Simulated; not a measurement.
# Zn4As2O10, PBE: a self-consistent calculation at fixed positions

Program: an electronic-structure code (development build), plane waves with its own PAW datasets. The cell is strained, with displaced atoms. It was generated, and needn't be a real material.

## Input

Lengths are in Å, energies in eV and positions fractional. Keys for the starting density, mixing and convergence are left out.

```yaml
crystal:
  lattice:
    - [5.966365, -0.001715, 0.159098]
    - [1.566383, 6.487419, 0.089063]
    - [-0.082484, -1.369447, 5.246174]
  atoms:
    - { symbol: Zn, position: [0.756276, 0.486231, 0.368163] }
    - { symbol: Zn, position: [0.23943, 0.499156, 0.612208] }
    - { symbol: Zn, position: [0.271988, 0.188788, 0.022781] }
    - { symbol: Zn, position: [0.733087, 0.809763, 0.974657] }
    - { symbol: As, position: [0.762858, 0.273467, 0.824492] }
    - { symbol: As, position: [0.238686, 0.723872, 0.171316] }
    - { symbol: O, position: [0.022231, 0.151008, 0.791612] }
    - { symbol: O, position: [0.961305, 0.860421, 0.231865] }
    - { symbol: O, position: [0.611407, 0.120651, 0.945456] }
    - { symbol: O, position: [0.39368, 0.863206, 0.057836] }
    - { symbol: O, position: [0.61979, 0.33303, 0.576497] }
    - { symbol: O, position: [0.387774, 0.661749, 0.406333] }
    - { symbol: O, position: [0.26052, 0.502032, 0.961251] }
    - { symbol: O, position: [0.757363, 0.487624, 0.024803] }
    - { symbol: O, position: [0.119992, 0.280972, 0.35675] }
    - { symbol: O, position: [0.889184, 0.688135, 0.64957] }
kpoints:
  mp_grid: { grid: [3, 3, 4], shift: [0.0, 0.0, 0.5] }
magnetization:
  spin_polarized: false
scf:
  occupations: { method: fermi_dirac }
  lower_state_search: "off"
hamiltonian:
  pseudopotentials: { kind: paw }
  xc: pbe
basis:
  ecutwfc: 420
```

## Result

- Free energy: -28653.7103 eV per cell, -1790.8569 eV per atom (its zero depends on the PAW datasets)
- Energy extrapolated to zero smearing: -28653.5322 eV per cell
- Valence electrons: 138
- k-points at the start of the run: 18
- Spin: not polarised

Electrons near each atom are the smooth valence density's integral over a sphere (radii in Å: Zn 1.40, As 1.40, O 0.95). The spheres may overlap, only waves up to 11 Å⁻¹ are summed, and the values aren't ionic charges.

| Atom | Electrons |
|---|---|
| Zn 1 | 11.64 |
| Zn 2 | 11.59 |
| Zn 3 | 11.65 |
| Zn 4 | 11.73 |
| As 5 | 17.76 |
| As 6 | 17.44 |
| O 7 | 5.92 |
| O 8 | 5.74 |
| O 9 | 5.77 |
| O 10 | 5.83 |
| O 11 | 5.80 |
| O 12 | 5.84 |
| O 13 | 5.92 |
| O 14 | 5.99 |
| O 15 | 5.50 |
| O 16 | 5.52 |

Long-wave Fourier components of the smooth valence density, as its integral over the cell times exp(-iG·r), in electrons:

| h k l | d, Å | Re | Im |
|---|---|---|---|
| 0 1 0 | 6.290 | -23.1 | -1.62 |
| 1 0 0 | 5.788 | 2.78 | 0.72 |
| 0 0 1 | 5.256 | 24.2 | -0.76 |
| 1 1 0 | 4.896 | 9.95 | -0.41 |
| 0 1 -1 | 4.631 | -1.15 | 1.11 |
| 1 0 1 | 4.034 | -23.0 | 1.59 |
| 1 1 -1 | 3.844 | 1.38 | 0.70 |
| 1 -1 0 | 3.820 | -8.10 | 0.95 |
| 1 0 -1 | 3.762 | 10.7 | -0.30 |
| 0 1 1 | 3.620 | 44.7 | 0.59 |
| 1 -1 1 | 3.424 | -10.1 | -0.34 |
| 1 1 1 | 3.368 | -20.5 | -2.24 |
| 0 2 0 | 3.145 | -20.0 | 0.21 |
| 1 2 0 | 3.099 | -21.3 | 0.11 |

This state isn't known to be the ground state.
